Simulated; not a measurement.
# Pt4Lu2Cd8, r2SCAN: a self-consistent calculation at fixed positions

Program: an electronic-structure code (development build), plane waves with its own PAW datasets. The cell is a known structure type with other elements put in, then strained and with its atoms displaced. It was generated, and needn't be a real material.

## Input

Lengths are in Å, energies in eV and positions fractional. Keys for the starting density, mixing and convergence are left out.

```yaml
crystal:
  lattice:
    - [8.124743, -0.06249, 0.035189]
    - [-0.06249, 8.164394, 0.003585]
    - [0.018756, 0.001911, 4.309549]
  atoms:
    - { symbol: Pt, position: [0.284798, 0.264136, 0.992501] }
    - { symbol: Pt, position: [0.19051, 0.774706, 0.507172] }
    - { symbol: Pt, position: [0.720245, 0.711073, 0.976793] }
    - { symbol: Pt, position: [0.771119, 0.227388, 0.498867] }
    - { symbol: Lu, position: [0.000441, 0.004058, 0.006722] }
    - { symbol: Lu, position: [0.49006, 0.523847, 0.461303] }
    - { symbol: Cd, position: [0.841866, 0.407124, 0.025846] }
    - { symbol: Cd, position: [0.098036, 0.350514, 0.496268] }
    - { symbol: Cd, position: [0.135971, 0.593619, 0.974842] }
    - { symbol: Cd, position: [0.911689, 0.650488, 0.486999] }
    - { symbol: Cd, position: [0.359505, 0.070069, 0.460163] }
    - { symbol: Cd, position: [0.596216, 0.182565, 0.954247] }
    - { symbol: Cd, position: [0.68652, 0.893698, 0.487668] }
    - { symbol: Cd, position: [0.40311, 0.824915, 0.991505] }
kpoints:
  mp_grid: { grid: [3, 3, 4], shift: [0.5, 0.0, 0.5] }
magnetization:
  spin_polarized: false
scf:
  occupations: { method: fermi_dirac }
  lower_state_search: "off"
hamiltonian:
  pseudopotentials: { kind: paw }
  xc: r2scan
basis:
  ecutwfc: 500
```

## Result

- Free energy: -145784.6719 eV per cell, -10413.1909 eV per atom (its zero depends on the PAW datasets)
- Energy extrapolated to zero smearing: -145784.5672 eV per cell
- Valence electrons: 282
- k-points at the start of the run: 18
- Spin: not polarised

Electrons near each atom are the smooth valence density's integral over a sphere (radii in Å: Pt 1.40, Lu 1.40, Cd 1.40). The spheres may overlap, only waves up to 11 Å⁻¹ are summed, and the values aren't ionic charges.

| Atom | Electrons |
|---|---|
| Pt 1 | 17.05 |
| Pt 2 | 17.19 |
| Pt 3 | 17.14 |
| Pt 4 | 17.15 |
| Lu 5 | 22.58 |
| Lu 6 | 22.58 |
| Cd 7 | 19.01 |
| Cd 8 | 18.88 |
| Cd 9 | 19.00 |
| Cd 10 | 19.10 |
| Cd 11 | 18.86 |
| Cd 12 | 19.04 |
| Cd 13 | 18.94 |
| Cd 14 | 18.87 |

Long-wave Fourier components of the smooth valence density, as its integral over the cell times exp(-iG·r), in electrons:

| h k l | d, Å | Re | Im |
|---|---|---|---|
| 0 1 0 | 8.164 | -5.72 | 5.82 |
| 1 0 0 | 8.124 | 5.42 | 2.93 |
| 1 -1 0 | 5.803 | -19.3 | -4.70 |
| 1 1 0 | 5.715 | -15.5 | 0.98 |
| 0 0 1 | 4.309 | -0.07 | -4.06 |
| 0 2 0 | 4.082 | -16.6 | -6.40 |
| 2 0 0 | 4.062 | -8.25 | -0.28 |
| 1 0 1 | 3.821 | 8.96 | 0.31 |
| 0 1 1 | 3.813 | 8.79 | -4.44 |
| 0 1 -1 | 3.809 | 10.5 | -8.68 |
| 1 0 -1 | 3.793 | 9.78 | -1.71 |
| 1 -2 0 | 3.670 | 7.38 | -10.1 |
| 2 -1 0 | 3.659 | -7.88 | 0.92 |
| 1 2 0 | 3.625 | 6.50 | 0.33 |

This state isn't known to be the ground state.
